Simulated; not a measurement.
# Si3La, PBE0: a self-consistent calculation at fixed positions

Program: an electronic-structure code (development build), plane waves with its own PAW datasets. The cell is a known structure type with other elements put in, then strained and with its atoms displaced. It was generated, and needn't be a real material.

## Input

Lengths are in Å, energies in eV and positions fractional. Keys for the starting density, mixing and convergence are left out.

```yaml
crystal:
  lattice:
    - [4.326407, 0.086439, 0.055417]
    - [0.086439, 4.241088, 0.14391]
    - [0.055417, 0.14391, 4.142205]
  atoms:
    - { symbol: Si, position: [0.024425, 0.491967, 0.475341] }
    - { symbol: Si, position: [0.492766, 0.978732, 0.497756] }
    - { symbol: Si, position: [0.523439, 0.477512, 0.003056] }
    - { symbol: La, position: [0.998412, 0.971589, 0.007849] }
kpoints:
  mp_grid: { grid: [3, 3, 3], shift: [0, 0, 0] }
magnetization:
  spin_polarized: false
scf:
  occupations: { method: fermi_dirac }
hamiltonian:
  pseudopotentials: { kind: paw }
  xc: pbe0
basis:
  ecutwfc: 420
```

## Result

The hybrid ran on the mesh above. Its free energy and density were then corrected to a 4×4×4 mesh, by adding the change that a PBE run showed between the two meshes.

- Free energy: -8162.8858 eV per cell, -2040.7214 eV per atom (its zero depends on the PAW datasets)
- Valence electrons: 23
- k-points at the start of the run: 14
- Spin: not polarised

Electrons near each atom are the smooth valence density's integral over a sphere (radii in Å: Si 1.40, La 1.40). The spheres may overlap, only waves up to 11 Å⁻¹ are summed, and the values aren't ionic charges.

| Atom | Electrons |
|---|---|
| Si 1 | 3.19 |
| Si 2 | 3.17 |
| Si 3 | 3.15 |
| La 4 | 8.46 |

Long-wave Fourier components of the smooth valence density, as its integral over the cell times exp(-iG·r), in electrons:

| h k l | d, Å | Re | Im |
|---|---|---|---|
| 1 0 0 | 4.323 | 4.40 | -0.03 |
| 0 1 0 | 4.231 | 4.24 | 1.03 |
| 0 0 1 | 4.134 | 4.25 | -0.70 |
| 1 1 0 | 3.084 | 2.99 | 0.70 |
| 0 1 1 | 3.063 | 2.96 | 0.46 |
| 1 0 1 | 3.024 | 2.95 | 0.08 |
| 1 -1 0 | 2.966 | 2.74 | -0.65 |
| 1 0 -1 | 2.952 | 2.86 | 0.70 |
| 0 1 -1 | 2.861 | 2.59 | 0.46 |
| 1 1 1 | 2.555 | 4.49 | 0.52 |
| 1 -1 -1 | 2.446 | 3.74 | -0.62 |
| 1 1 -1 | 2.397 | 3.42 | 0.53 |
| 1 -1 1 | 2.376 | 3.31 | -0.63 |
| 2 0 0 | 2.161 | 2.18 | -0.07 |

This state isn't known to be the ground state.
